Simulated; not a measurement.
# GeS4SrLu2, RPBE with spin-orbit coupling: a self-consistent calculation at fixed positions

Program: an electronic-structure code (development build), plane waves with its own PAW datasets. The cell is a known structure type with other elements put in, then strained and with its atoms displaced. It was generated, and needn't be a real material.

## Input

Lengths are in Å, energies in eV and positions fractional. Keys for the starting density, mixing and convergence are left out.

```yaml
crystal:
  lattice:
    - [-3.340003, 3.261845, 3.898116]
    - [3.326882, -3.415046, 4.016346]
    - [3.440312, 3.515355, -4.02742]
  atoms:
    - { symbol: Ge, position: [0.508597, 0.475689, 0.02579] }
    - { symbol: S, position: [0.136587, 0.528808, 0.975194] }
    - { symbol: S, position: [0.485879, 0.533222, 0.598516] }
    - { symbol: S, position: [0.544698, 0.125599, 0.01505] }
    - { symbol: S, position: [0.833167, 0.846565, 0.392265] }
    - { symbol: Sr, position: [0.992453, 0.96548, 0.982251] }
    - { symbol: Lu, position: [0.679777, 0.235077, 0.457685] }
    - { symbol: Lu, position: [0.223534, 0.731725, 0.479783] }
kpoints:
  mp_grid: { grid: [4, 4, 4], shift: [0.5, 0.0, 0.0] }
magnetization:
  noncollinear: true
  spin_orbit: true
scf:
  occupations: { method: fermi_dirac }
hamiltonian:
  pseudopotentials: { kind: paw_fr }
  xc: rpbe
basis:
  ecutwfc: 420
```

## Result

- Free energy: -41004.6237 eV per cell, -5125.5780 eV per atom (its zero depends on the PAW datasets)
- Energy extrapolated to zero smearing: -41004.5622 eV per cell
- Valence electrons: 98
- k-points at the start of the run: 32
- Spin: spinor wavefunctions, with every site's spin moment under 0.01 μB

Electrons near each atom are the smooth valence density's integral over a sphere (radii in Å: Ge 1.40, S 1.32, Sr 1.40, Lu 1.40). The spheres may overlap, only waves up to 11 Å⁻¹ are summed, and the values aren't ionic charges.

| Atom | Electrons |
|---|---|
| Ge 1 | 13.25 |
| S 2 | 5.46 |
| S 3 | 5.65 |
| S 4 | 5.66 |
| S 5 | 5.57 |
| Sr 6 | 8.04 |
| Lu 7 | 23.14 |
| Lu 8 | 23.14 |

Long-wave Fourier components of the smooth valence density, as its integral over the cell times exp(-iG·r), in electrons:

| h k l | d, Å | Re | Im |
|---|---|---|---|
| 0 1 -1 | 5.244 | -1.78 | -4.06 |
| 1 0 -1 | 5.147 | -4.58 | -3.11 |
| 0 1 0 | 5.135 | -8.42 | 2.03 |
| 1 0 0 | 5.049 | -14.1 | 0.56 |
| 0 0 1 | 4.858 | -21.1 | -9.22 |
| 1 -1 0 | 4.717 | -21.0 | -9.53 |
| 1 1 -1 | 3.955 | -29.5 | -3.31 |
| 1 -1 1 | 3.386 | 36.7 | 9.08 |
| 1 -1 -1 | 3.382 | 42.5 | -2.19 |
| 1 1 -2 | 3.112 | 49.9 | 13.9 |
| 0 2 -1 | 3.069 | 46.9 | -1.05 |
| 1 1 0 | 3.024 | 44.4 | 22.7 |
| 2 0 -1 | 2.994 | 44.4 | 5.41 |
| 0 1 -2 | 2.892 | -7.99 | -6.14 |

This state isn't known to be the ground state.
